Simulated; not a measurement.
# Au4CrNb2, r2SCAN: a self-consistent calculation at fixed positions

Program: an electronic-structure code (development build), plane waves with its own PAW datasets. The cell is a known structure type with other elements put in, at an estimated volume. It was generated, and needn't be a real material.

## Input

Lengths are in Å, energies in eV and positions fractional. Keys for the starting density, mixing and convergence are left out.

```yaml
crystal:
  lattice:
    - [0.0, 3.265783, 0.0]
    - [3.728519, -1.632892, 5.155022]
    - [2.852771, 0.0, -5.155022]
  atoms:
    - { symbol: Au, position: [0.6353, 0.2706, 0.9746] }
    - { symbol: Au, position: [0.3647, 0.7294, 0.0254] }
    - { symbol: Cr, position: [0.0, 0.0, 0.0] }
    - { symbol: Au, position: [0.899, 0.798, 0.554] }
    - { symbol: Au, position: [0.101, 0.202, 0.446] }
    - { symbol: Nb, position: [0.2575, 0.515, 0.32] }
    - { symbol: Nb, position: [0.7425, 0.485, 0.68] }
kpoints:
  mp_grid: { grid: [6, 3, 4], shift: [0.0, 0.5, 0.0] }
magnetization:
  spin_polarized: false
scf:
  occupations: { method: fermi_dirac }
  lower_state_search: "off"
hamiltonian:
  pseudopotentials: { kind: paw }
  xc: r2scan
basis:
  ecutwfc: 500
```

## Result

- Free energy: -65154.5813 eV per cell, -9307.7973 eV per atom (its zero depends on the PAW datasets)
- Energy extrapolated to zero smearing: -65154.4631 eV per cell
- Valence electrons: 116
- k-points at the start of the run: 38
- Spin: not polarised

Electrons near each atom are the smooth valence density's integral over a sphere (radii in Å: Au 1.40, Cr 1.40, Nb 1.40). The spheres may overlap, only waves up to 11 Å⁻¹ are summed, and the values aren't ionic charges.

| Atom | Electrons |
|---|---|
| Au 1 | 18.31 |
| Au 2 | 18.31 |
| Cr 3 | 14.12 |
| Au 4 | 18.49 |
| Au 5 | 18.49 |
| Nb 6 | 12.19 |
| Nb 7 | 12.19 |

Long-wave Fourier components of the smooth valence density, as its integral over the cell times exp(-iG·r), in electrons:

| h k l | d, Å | Re | Im |
|---|---|---|---|
| 0 1 0 | 5.758 | -3.42 | 0.00 |
| 0 0 1 | 5.333 | 4.75 | 0.00 |
| 0 1 -1 | 5.155 | 11.2 | 0.00 |
| 0 1 1 | 3.279 | 3.37 | 0.00 |
| 0 2 -1 | 3.156 | 7.29 | 0.00 |
| 1 0 0 | 3.142 | 12.5 | 0.00 |
| 1 -1 0 | 3.142 | 12.5 | 0.00 |
| 0 1 -2 | 2.943 | 0.14 | 0.00 |
| 0 2 0 | 2.879 | -18.4 | 0.00 |
| 1 0 -1 | 2.856 | -3.54 | 0.00 |
| 1 -1 1 | 2.856 | -3.54 | 0.00 |
| 0 0 2 | 2.666 | 37.3 | 0.00 |
| 1 0 1 | 2.579 | -36.2 | 0.00 |
| 1 -1 -1 | 2.579 | -36.2 | 0.00 |

This state isn't known to be the ground state.
